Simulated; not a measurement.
# Fe3Cr, PBE: a self-consistent calculation at fixed positions

Program: an electronic-structure code (development build), plane waves with its own PAW datasets. The cell is a known structure type with other elements put in, then strained and with its atoms displaced. It was generated, and needn't be a real material.

## Input

Lengths are in Å, energies in eV and positions fractional. Keys for the starting density, mixing and convergence are left out.

```yaml
crystal:
  lattice:
    - [3.551981, 0.030219, 0.020528]
    - [0.030219, 3.503721, -0.005014]
    - [0.020528, -0.005014, 3.545001]
  atoms:
    - { symbol: Fe, position: [0.973224, 0.452469, 0.453334] }
    - { symbol: Fe, position: [0.572116, 0.974364, 0.492273] }
    - { symbol: Fe, position: [0.451002, 0.464168, 0.957683] }
    - { symbol: Cr, position: [0.986438, 0.984701, 0.016963] }
kpoints:
  mp_grid: { grid: [5, 5, 5], shift: [0.0, 0.5, 0.5] }
magnetization:
  spin_polarized: false
scf:
  occupations: { method: fermi_dirac }
  lower_state_search: "off"
hamiltonian:
  pseudopotentials: { kind: paw }
  xc: pbe
basis:
  ecutwfc: 420
```

## Result

- Free energy: -16818.2898 eV per cell, -4204.5725 eV per atom (its zero depends on the PAW datasets)
- Energy extrapolated to zero smearing: -16818.2016 eV per cell
- Valence electrons: 62
- k-points at the start of the run: 63
- Spin: not polarised

Electrons near each atom are the smooth valence density's integral over a sphere (radii in Å: Fe 1.40, Cr 1.40). The spheres may overlap, only waves up to 11 Å⁻¹ are summed, and the values aren't ionic charges.

| Atom | Electrons |
|---|---|
| Fe 1 | 16.42 |
| Fe 2 | 16.41 |
| Fe 3 | 16.22 |
| Cr 4 | 14.07 |

Long-wave Fourier components of the smooth valence density, as its integral over the cell times exp(-iG·r), in electrons:

| h k l | d, Å | Re | Im |
|---|---|---|---|
| 1 0 0 | 3.551 | -0.46 | 4.69 |
| 0 0 1 | 3.545 | -2.04 | -2.06 |
| 0 1 0 | 3.503 | -1.44 | -3.47 |
| 1 0 1 | 2.524 | -0.11 | -14.4 |
| 1 1 0 | 2.516 | -2.02 | 5.05 |
| 0 1 -1 | 2.495 | -2.08 | 0.97 |
| 1 0 -1 | 2.494 | -3.31 | -2.49 |
| 0 1 1 | 2.488 | -2.29 | -1.33 |
| 1 -1 0 | 2.473 | -0.09 | 7.92 |
| 1 1 1 | 2.058 | 27.2 | 10.5 |
| 1 1 -1 | 2.046 | 31.0 | 2.77 |
| 1 -1 1 | 2.038 | 30.2 | -1.06 |
| 1 -1 -1 | 2.018 | 29.1 | -9.53 |
| 2 0 0 | 1.776 | 23.0 | 1.86 |

This state isn't known to be the ground state.
